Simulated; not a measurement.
# S4InAs, PBE: a self-consistent calculation at fixed positions

Program: an electronic-structure code (development build), plane waves with its own PAW datasets. The cell is a known structure type with other elements put in, then strained and with its atoms displaced. It was generated, and needn't be a real material.

## Input

Lengths are in Å, energies in eV and positions fractional. Keys for the starting density, mixing and convergence are left out.

```yaml
crystal:
  lattice:
    - [-0.000224, 6.095061, 0.155559]
    - [5.869797, -0.000224, 0.030133]
    - [2.910517, 2.922125, -4.474266]
  atoms:
    - { symbol: S, position: [0.405811, 0.41321, 0.757106] }
    - { symbol: S, position: [0.564065, 0.14104, 0.267932] }
    - { symbol: S, position: [0.911854, 0.810487, 0.777985] }
    - { symbol: S, position: [0.151031, 0.585938, 0.234357] }
    - { symbol: In, position: [0.005094, 0.014997, 0.015729] }
    - { symbol: As, position: [0.19639, 0.721218, 0.492362] }
kpoints:
  mp_grid: { grid: [4, 4, 4], shift: [0.5, 0.5, 0.0] }
magnetization:
  spin_polarized: false
scf:
  occupations: { method: gaussian, width: 0.0185 }
  lower_state_search: "off"
hamiltonian:
  pseudopotentials: { kind: paw }
  xc: pbe
basis:
  ecutwfc: 420
```

## Result

- Free energy: -14061.4787 eV per cell, -2343.5798 eV per atom (its zero depends on the PAW datasets)
- Energy extrapolated to zero smearing: -14061.4787 eV per cell
- Valence electrons: 52
- k-points at the start of the run: 32
- Spin: not polarised

Electrons near each atom are the smooth valence density's integral over a sphere (radii in Å: S 1.32, In 1.40, As 1.40). The spheres may overlap, only waves up to 11 Å⁻¹ are summed, and the values aren't ionic charges.

| Atom | Electrons |
|---|---|
| S 1 | 5.04 |
| S 2 | 5.00 |
| S 3 | 5.41 |
| S 4 | 5.23 |
| In 5 | 11.34 |
| As 6 | 14.21 |

Long-wave Fourier components of the smooth valence density, as its integral over the cell times exp(-iG·r), in electrons:

| h k l | d, Å | Re | Im |
|---|---|---|---|
| 1 0 0 | 5.193 | 13.0 | -14.3 |
| 0 1 0 | 4.960 | 4.76 | 11.9 |
| 1 0 1 | 4.945 | 4.95 | 11.4 |
| 0 1 1 | 4.913 | 9.26 | -14.0 |
| 0 0 1 | 4.562 | -1.54 | -1.47 |
| 1 -1 0 | 4.227 | -2.27 | -3.69 |
| 1 1 1 | 4.225 | -0.43 | -5.28 |
| 1 1 0 | 3.171 | 16.4 | 15.0 |
| 1 -1 -1 | 3.147 | 17.1 | -7.75 |
| 1 -1 1 | 3.056 | 19.2 | 11.2 |
| 2 0 1 | 3.044 | 5.80 | 7.02 |
| 1 1 2 | 3.034 | 14.6 | -6.84 |
| 0 2 1 | 2.935 | 7.30 | 0.89 |
| 1 0 -1 | 2.780 | 5.75 | 8.48 |

This state isn't known to be the ground state.
